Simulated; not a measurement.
# Cl4Bi2Ag2S2, PBE: a self-consistent calculation at fixed positions

Program: an electronic-structure code (development build), plane waves with its own PAW datasets. The cell is strained, with displaced atoms. It was generated, and needn't be a real material.

## Input

Lengths are in Å, energies in eV and positions fractional. Keys for the starting density, mixing and convergence are left out.

```yaml
crystal:
  lattice:
    - [3.979145, 0.030391, 0.026918]
    - [1.937103, -6.709954, -0.058083]
    - [-0.059814, -0.092078, -8.818323]
  atoms:
    - { symbol: Cl, position: [0.325267, 0.341202, 0.440749] }
    - { symbol: Cl, position: [0.647417, 0.713112, 0.935352] }
    - { symbol: Cl, position: [0.617497, 0.673471, 0.562962] }
    - { symbol: Cl, position: [0.35567, 0.313258, 0.070966] }
    - { symbol: Bi, position: [0.307122, 0.403485, 0.743388] }
    - { symbol: Bi, position: [0.719727, 0.594111, 0.243207] }
    - { symbol: Ag, position: [0.966235, 0.023673, 0.485636] }
    - { symbol: Ag, position: [0.983623, 0.01614, 0.004726] }
    - { symbol: S, position: [0.907993, 0.17459, 0.740676] }
    - { symbol: S, position: [0.11727, 0.833949, 0.240794] }
kpoints:
  mp_grid: { grid: [5, 3, 2], shift: [0.5, 0.0, 0.0] }
magnetization:
  spin_polarized: false
scf:
  occupations: { method: fermi_dirac }
  lower_state_search: "off"
hamiltonian:
  pseudopotentials: { kind: paw }
  xc: pbe
basis:
  ecutwfc: 420
```

## Result

- Free energy: -46101.6585 eV per cell, -4610.1659 eV per atom (its zero depends on the PAW datasets)
- Energy extrapolated to zero smearing: -46101.6583 eV per cell
- Valence electrons: 108
- k-points at the start of the run: 16
- Spin: not polarised

Electrons near each atom are the smooth valence density's integral over a sphere (radii in Å: Cl 1.28, Bi 1.40, Ag 1.40, S 1.32). The spheres may overlap, only waves up to 11 Å⁻¹ are summed, and the values aren't ionic charges.

| Atom | Electrons |
|---|---|
| Cl 1 | 6.22 |
| Cl 2 | 6.18 |
| Cl 3 | 6.19 |
| Cl 4 | 6.19 |
| Bi 5 | 12.68 |
| Bi 6 | 12.63 |
| Ag 7 | 17.93 |
| Ag 8 | 18.00 |
| S 9 | 5.47 |
| S 10 | 5.46 |

Long-wave Fourier components of the smooth valence density, as its integral over the cell times exp(-iG·r), in electrons:

| h k l | d, Å | Re | Im |
|---|---|---|---|
| 0 0 1 | 8.816 | -0.12 | -2.23 |
| 0 1 0 | 6.723 | 8.26 | -3.94 |
| 0 1 1 | 5.401 | 15.2 | 0.39 |
| 0 1 -1 | 5.293 | -10.6 | 3.47 |
| 0 0 2 | 4.408 | 15.6 | -1.35 |
| 1 0 0 | 3.831 | 18.3 | 3.61 |
| 1 1 0 | 3.799 | 21.0 | 0.69 |
| 0 1 2 | 3.722 | 34.7 | 0.17 |
| 0 1 -2 | 3.652 | 35.8 | -5.88 |
| 1 0 -1 | 3.538 | -7.98 | 3.15 |
| 1 1 -1 | 3.498 | 7.15 | -0.22 |
| 1 0 1 | 3.490 | 8.58 | -3.18 |
| 1 1 1 | 3.481 | -9.82 | -1.14 |
| 0 2 0 | 3.362 | 18.9 | -5.01 |

This state isn't known to be the ground state.
